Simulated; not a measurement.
# Pd4Sb4Se3, PBE: a self-consistent calculation at fixed positions

Program: an electronic-structure code (development build), plane waves with its own PAW datasets. The cell is a crystal's, with a point defect. It was generated, and needn't be a real material.

## Input

Lengths are in Å, energies in eV and positions fractional. Keys for the starting density, mixing and convergence are left out.

```yaml
crystal:
  lattice:
    - [6.380335, 0.000885, -0.026805]
    - [0.000885, 6.297818, 0.036429]
    - [-0.026805, 0.036429, 6.382178]
  atoms:
    - { symbol: Pd, position: [0.983377, 0.967596, 0.979043] }
    - { symbol: Pd, position: [0.492347, 0.993934, 0.470397] }
    - { symbol: Pd, position: [0.492844, 0.489481, 0.013101] }
    - { symbol: Pd, position: [0.050536, 0.486197, 0.503275] }
    - { symbol: Sb, position: [0.601946, 0.597096, 0.605532] }
    - { symbol: Sb, position: [0.905263, 0.365264, 0.121786] }
    - { symbol: Sb, position: [0.074806, 0.857163, 0.363533] }
    - { symbol: Sb, position: [0.386299, 0.142419, 0.855612] }
    - { symbol: Se, position: [0.386206, 0.40369, 0.364472] }
    - { symbol: Se, position: [0.11009, 0.63048, 0.90188] }
    - { symbol: Se, position: [0.611012, 0.896089, 0.109746] }
kpoints:
  mp_grid: { grid: [3, 3, 3], shift: [0.5, 0.5, 0.5] }
magnetization:
  spin_polarized: false
scf:
  occupations: { method: fermi_dirac }
  lower_state_search: "off"
hamiltonian:
  pseudopotentials: { kind: paw }
  xc: pbe
basis:
  ecutwfc: 420
```

## Result

- Free energy: -70238.0530 eV per cell, -6385.2775 eV per atom (its zero depends on the PAW datasets)
- Energy extrapolated to zero smearing: -70237.9421 eV per cell
- Valence electrons: 180
- k-points at the start of the run: 14
- Spin: not polarised

Electrons near each atom are the smooth valence density's integral over a sphere (radii in Å: Pd 1.40, Sb 1.40, Se 1.40). The spheres may overlap, only waves up to 11 Å⁻¹ are summed, and the values aren't ionic charges.

| Atom | Electrons |
|---|---|
| Pd 1 | 17.44 |
| Pd 2 | 17.25 |
| Pd 3 | 17.44 |
| Pd 4 | 17.39 |
| Sb 5 | 13.13 |
| Sb 6 | 13.08 |
| Sb 7 | 13.03 |
| Sb 8 | 13.10 |
| Se 9 | 15.32 |
| Se 10 | 15.17 |
| Se 11 | 15.04 |

Long-wave Fourier components of the smooth valence density, as its integral over the cell times exp(-iG·r), in electrons:

| h k l | d, Å | Re | Im |
|---|---|---|---|
| 0 0 1 | 6.382 | 12.2 | -14.2 |
| 1 0 0 | 6.380 | -9.66 | -13.6 |
| 0 1 0 | 6.298 | -13.5 | 10.3 |
| 1 0 -1 | 4.531 | 3.78 | 10.4 |
| 0 1 1 | 4.508 | 6.74 | -4.97 |
| 1 0 1 | 4.493 | 15.1 | 8.65 |
| 1 1 0 | 4.483 | -9.75 | 19.2 |
| 1 -1 0 | 4.481 | 1.29 | -3.67 |
| 0 1 -1 | 4.457 | 12.0 | 2.87 |
| 1 -1 -1 | 3.692 | 3.77 | 2.20 |
| 1 1 1 | 3.672 | 26.4 | 0.55 |
| 1 1 -1 | 3.664 | 21.9 | 9.06 |
| 1 -1 1 | 3.643 | 27.5 | 3.02 |
| 0 0 2 | 3.191 | 50.9 | 15.7 |

This state isn't known to be the ground state.
